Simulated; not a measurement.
# PTeS4Mn, PBE: a self-consistent calculation at fixed positions

Program: an electronic-structure code (development build), plane waves with its own PAW datasets. The cell is a known structure type with other elements put in, then strained and with its atoms displaced. It was generated, and needn't be a real material.

## Input

Lengths are in Å, energies in eV and positions fractional. Keys for the starting density, mixing and convergence are left out.

```yaml
crystal:
  lattice:
    - [0.018472, 6.000709, -0.02401]
    - [5.974537, 0.018472, -0.058417]
    - [3.04188, 3.02824, -4.732964]
  atoms:
    - { symbol: P, position: [0.717792, 0.237011, 0.507677] }
    - { symbol: Te, position: [0.546921, 0.481203, 0.978573] }
    - { symbol: S, position: [0.403959, 0.915673, 0.772857] }
    - { symbol: S, position: [0.061391, 0.155246, 0.256846] }
    - { symbol: S, position: [0.873229, 0.352477, 0.710521] }
    - { symbol: S, position: [0.566754, 0.559204, 0.301596] }
    - { symbol: Mn, position: [0.988542, 0.051312, 0.968702] }
kpoints:
  mp_grid: { grid: [4, 4, 4], shift: [0.0, 0.5, 0.5] }
magnetization:
  spin_polarized: false
scf:
  occupations: { method: methfessel_paxton, width: 0.0248 }
  lower_state_search: "off"
hamiltonian:
  pseudopotentials: { kind: paw }
  xc: pbe
basis:
  ecutwfc: 420
```

## Result

- Free energy: -15238.5735 eV per cell, -2176.9391 eV per atom (its zero depends on the PAW datasets)
- Energy extrapolated to zero smearing: -15238.5735 eV per cell
- Valence electrons: 60
- k-points at the start of the run: 32
- Spin: not polarised

Electrons near each atom are the smooth valence density's integral over a sphere (radii in Å: P 1.39, Te 1.40, S 1.32, Mn 1.40). The spheres may overlap, only waves up to 11 Å⁻¹ are summed, and the values aren't ionic charges.

| Atom | Electrons |
|---|---|
| P 1 | 5.14 |
| Te 2 | 14.20 |
| S 3 | 5.53 |
| S 4 | 5.36 |
| S 5 | 5.60 |
| S 6 | 5.34 |
| Mn 7 | 14.32 |

Long-wave Fourier components of the smooth valence density, as its integral over the cell times exp(-iG·r), in electrons:

| h k l | d, Å | Re | Im |
|---|---|---|---|
| 0 1 1 | 5.084 | 1.79 | 1.94 |
| 1 0 1 | 5.073 | -0.36 | -0.33 |
| 1 0 0 | 5.037 | -0.47 | 8.64 |
| 0 1 0 | 4.995 | -0.54 | -12.3 |
| 0 0 1 | 4.691 | 19.5 | 4.39 |
| 1 1 1 | 4.246 | 20.7 | -4.91 |
| 1 -1 0 | 4.221 | 18.6 | 1.88 |
| 1 1 2 | 3.179 | 21.6 | 12.8 |
| 1 -1 -1 | 3.150 | 18.6 | 7.71 |
| 1 -1 1 | 3.125 | 20.4 | -6.98 |
| 1 1 0 | 3.118 | 23.1 | -13.8 |
| 2 0 1 | 3.000 | 10.7 | -2.30 |
| 0 2 1 | 2.987 | 10.8 | -0.89 |
| 0 1 2 | 2.793 | 0.03 | -2.18 |

This state isn't known to be the ground state.
